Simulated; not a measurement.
# Ni2Gd2, PBE: a self-consistent calculation at fixed positions

Program: an electronic-structure code (development build), plane waves with its own PAW datasets. The cell matches entry 1523164 of the Crystallography Open Database, at 1.046 times its volume per atom.

## Input

Lengths are in Å, energies in eV and positions fractional. Keys for the starting density, mixing and convergence are left out.

```yaml
crystal:
  lattice:
    - [1.91068485, 5.24321569, 0.0]
    - [1.91068485, -5.24321569, 0.0]
    - [0.0, 0.0, -4.30665523]
  atoms:
    - { symbol: Ni, position: [0.4295, 0.5705, 0.75] }
    - { symbol: Ni, position: [0.5705, 0.4295, 0.25] }
    - { symbol: Gd, position: [0.1402, 0.8598, 0.75] }
    - { symbol: Gd, position: [0.8598, 0.1402, 0.25] }
kpoints:
  mp_grid: { grid: [5, 5, 4], shift: [0.5, 0.5, 0.5] }
magnetization:
  spin_polarized: true
scf:
  occupations: { method: fermi_dirac }
hamiltonian:
  pseudopotentials: { kind: paw }
  xc: pbe
basis:
  ecutwfc: 420
```

## Result

- Free energy: -30345.5605 eV per cell, -7586.3901 eV per atom (its zero depends on the PAW datasets)
- Energy extrapolated to zero smearing: -30345.5038 eV per cell
- Valence electrons: 72
- k-points at the start of the run: 50 (the crystal's symmetry wasn't imposed)
- Spin: collinear
- Total spin moment of the cell: about 14.4 μB

Electrons near each atom are the smooth valence density's integral over a sphere (radii in Å: Ni 1.38, Gd 1.40). The spheres may overlap, only waves up to 11 Å⁻¹ are summed, and the values aren't ionic charges. The spin moments are the program's own, from other spheres that don't overlap.

| Atom | Electrons | Spin moment, μB |
|---|---|---|
| Ni 1 | 17.60 | -0.04 |
| Ni 2 | 17.60 | -0.04 |
| Gd 3 | 15.71 | 6.99 |
| Gd 4 | 15.71 | 6.99 |

Long-wave Fourier components of the smooth valence density, as its integral over the cell times exp(-iG·r), in electrons:

| h k l | d, Å | Re | Im |
|---|---|---|---|
| 1 -1 0 | 5.243 | 15.2 | 0.00 |
| 0 1 0 | 3.590 | -11.4 | 0.00 |
| 1 0 0 | 3.590 | -11.4 | 0.00 |
| 1 -1 1 | 3.328 | 0.03 | 0.00 |
| 1 -1 -1 | 3.328 | -0.03 | 0.00 |
| 0 1 1 | 2.758 | -26.0 | 0.00 |
| 0 1 -1 | 2.758 | 26.0 | 0.00 |
| 1 0 1 | 2.758 | 26.0 | 0.00 |
| 1 0 -1 | 2.758 | -26.0 | 0.00 |
| 2 -2 0 | 2.622 | -22.2 | 0.00 |
| 1 -2 0 | 2.579 | -21.8 | 0.00 |
| 2 -1 0 | 2.579 | -21.8 | 0.00 |
| 2 -2 1 | 2.239 | -28.0 | 0.00 |
| 2 -2 -1 | 2.239 | 28.0 | 0.00 |

This state isn't known to be the ground state.
